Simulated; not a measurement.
# O8Cs4W2, RPBE: a self-consistent calculation at fixed positions

Program: an electronic-structure code (development build), plane waves with its own PAW datasets. The cell is a slab in vacuum. It was generated, and needn't be a real material.

## Input

Lengths are in Å, energies in eV and positions fractional. Keys for the starting density, mixing and convergence are left out.

```yaml
crystal:
  lattice:
    - [7.745983, 0.0, 0.0]
    - [-3.100648, 7.479923, 0.0]
    - [0.0, 0.0, 21.73344443]
  atoms:
    - { symbol: O, position: [0.198354, 0.773635, 0.58918587] }
    - { symbol: O, position: [0.454817, 0.438811, 0.54323257] }
    - { symbol: Cs, position: [0.082195, 0.794989, 0.44124897] }
    - { symbol: Cs, position: [0.137204, 0.290657, 0.43186058] }
    - { symbol: O, position: [0.004738, 0.020986, 0.54251582] }
    - { symbol: O, position: [0.438606, 0.130727, 0.46327443] }
    - { symbol: O, position: [0.649713, 0.205781, 0.59673297] }
    - { symbol: O, position: [0.777671, 0.944363, 0.40356293] }
    - { symbol: O, position: [0.354049, 0.627254, 0.3911023] }
    - { symbol: O, position: [0.839531, 0.437606, 0.47456314] }
    - { symbol: W, position: [0.059784, 0.902382, 0.60889771] }
    - { symbol: W, position: [0.60062, 0.320267, 0.51843487] }
    - { symbol: Cs, position: [0.56086, 0.828854, 0.52628336] }
    - { symbol: Cs, position: [0.087015, 0.403666, 0.60397593] }
kpoints:
  mp_grid: { grid: [3, 3, 1], shift: [0.5, 0.5, 0.0] }
magnetization:
  spin_polarized: false
scf:
  occupations: { method: gaussian, width: 0.0682 }
  lower_state_search: "off"
hamiltonian:
  pseudopotentials: { kind: paw }
  xc: rpbe
efield:
  axis: 3
  dipole_correction: true
  amplitude: -0.059
basis:
  ecutwfc: 420
```

## Result

- Free energy: -48064.0976 eV per cell, -3433.1498 eV per atom (its zero depends on the PAW datasets)
- Energy extrapolated to zero smearing: -48064.0490 eV per cell
- Valence electrons: 112
- k-points at the start of the run: 5
- Spin: not polarised

Electrons near each atom are the smooth valence density's integral over a sphere (radii in Å: O 0.95, Cs 1.40, W 1.40). The spheres may overlap, only waves up to 11 Å⁻¹ are summed, and the values aren't ionic charges.

| Atom | Electrons |
|---|---|
| O 1 | 5.65 |
| O 2 | 5.69 |
| Cs 3 | 6.71 |
| Cs 4 | 6.70 |
| O 5 | 5.58 |
| O 6 | 5.54 |
| O 7 | 5.50 |
| O 8 | 5.22 |
| O 9 | 5.25 |
| O 10 | 5.57 |
| W 11 | 12.64 |
| W 12 | 12.75 |
| Cs 13 | 6.72 |
| Cs 14 | 6.71 |

Long-wave Fourier components of the smooth valence density, as its integral over the cell times exp(-iG·r), in electrons:

| h k l | d, Å | Re | Im |
|---|---|---|---|
| 0 0 1 | 21.733 | -98.9 | 10.4 |
| 0 0 2 | 10.867 | 65.6 | -15.8 |
| 0 1 0 | 7.480 | 5.35 | -5.00 |
| 0 0 3 | 7.245 | -26.0 | 14.3 |
| 1 0 0 | 7.156 | 5.20 | -5.79 |
| 0 1 1 | 7.073 | -2.30 | 9.97 |
| 0 1 -1 | 7.073 | -5.25 | 2.93 |
| 1 0 1 | 6.797 | -0.23 | 9.04 |
| 1 0 -1 | 6.797 | -3.46 | -2.47 |
| 1 -1 0 | 6.580 | -0.94 | -12.0 |
| 1 -1 1 | 6.298 | 10.8 | 10.6 |
| 1 -1 -1 | 6.298 | -9.04 | 14.0 |
| 0 1 2 | 6.161 | -2.38 | -15.0 |
| 0 1 -2 | 6.161 | 1.88 | -4.94 |

This state isn't known to be the ground state.
